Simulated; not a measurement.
# PdGe2Cl6, r2SCAN: a self-consistent calculation at fixed positions

Program: an electronic-structure code (development build), plane waves with its own PAW datasets. The cell is a known structure type with other elements put in, at an estimated volume. It was generated, and needn't be a real material.

## Input

Lengths are in Å, energies in eV and positions fractional. Keys for the starting density, mixing and convergence are left out.

```yaml
crystal:
  lattice:
    - [0.0, 4.71281173, 4.71281173]
    - [4.71281173, 0.0, 4.71281173]
    - [4.71281173, 4.71281173, 0.0]
  atoms:
    - { symbol: Pd, position: [0.0, 0.0, 0.0] }
    - { symbol: Ge, position: [0.25, 0.25, 0.25] }
    - { symbol: Ge, position: [0.75, 0.75, 0.75] }
    - { symbol: Cl, position: [0.765, 0.235, 0.235] }
    - { symbol: Cl, position: [0.235, 0.765, 0.235] }
    - { symbol: Cl, position: [0.235, 0.765, 0.765] }
    - { symbol: Cl, position: [0.765, 0.235, 0.765] }
    - { symbol: Cl, position: [0.235, 0.235, 0.765] }
    - { symbol: Cl, position: [0.765, 0.765, 0.235] }
kpoints:
  mp_grid: { grid: [4, 4, 4], shift: [0.0, 0.0, 0.0] }
magnetization:
  spin_polarized: false
scf:
  occupations: { method: fermi_dirac }
  lower_state_search: "off"
hamiltonian:
  pseudopotentials: { kind: paw }
  xc: r2scan
basis:
  ecutwfc: 500
```

## Result

- Free energy: -22093.8010 eV per cell, -2454.8668 eV per atom (its zero depends on the PAW datasets)
- Energy extrapolated to zero smearing: -22093.6844 eV per cell
- Valence electrons: 88
- k-points at the start of the run: 8
- Spin: not polarised

Electrons near each atom are the smooth valence density's integral over a sphere (radii in Å: Pd 1.40, Ge 1.40, Cl 1.28). The spheres may overlap, only waves up to 11 Å⁻¹ are summed, and the values aren't ionic charges.

| Atom | Electrons |
|---|---|
| Pd 1 | 18.14 |
| Ge 2 | 12.08 |
| Ge 3 | 12.08 |
| Cl 4 | 6.27 |
| Cl 5 | 6.27 |
| Cl 6 | 6.27 |
| Cl 7 | 6.27 |
| Cl 8 | 6.27 |
| Cl 9 | 6.27 |

Long-wave Fourier components of the smooth valence density, as its integral over the cell times exp(-iG·r), in electrons:

| h k l | d, Å | Re | Im |
|---|---|---|---|
| 0 0 1 | 5.442 | 18.6 | 0.00 |
| 0 1 0 | 5.442 | 18.6 | 0.00 |
| 1 0 0 | 5.442 | 18.6 | 0.00 |
| 1 1 1 | 5.442 | 18.6 | 0.00 |
| 0 1 1 | 4.713 | 2.60 | 0.00 |
| 1 0 1 | 4.713 | 2.60 | 0.00 |
| 1 1 0 | 4.713 | 2.60 | 0.00 |
| 0 1 -1 | 3.333 | 24.6 | 0.00 |
| 1 0 -1 | 3.333 | 24.6 | 0.00 |
| 1 1 2 | 3.333 | 24.6 | 0.00 |
| 1 2 1 | 3.333 | 24.6 | 0.00 |
| 1 -1 0 | 3.333 | 24.6 | 0.00 |
| 2 1 1 | 3.333 | 24.6 | 0.00 |
| 0 1 2 | 2.842 | 10.4 | 0.00 |

This state isn't known to be the ground state.
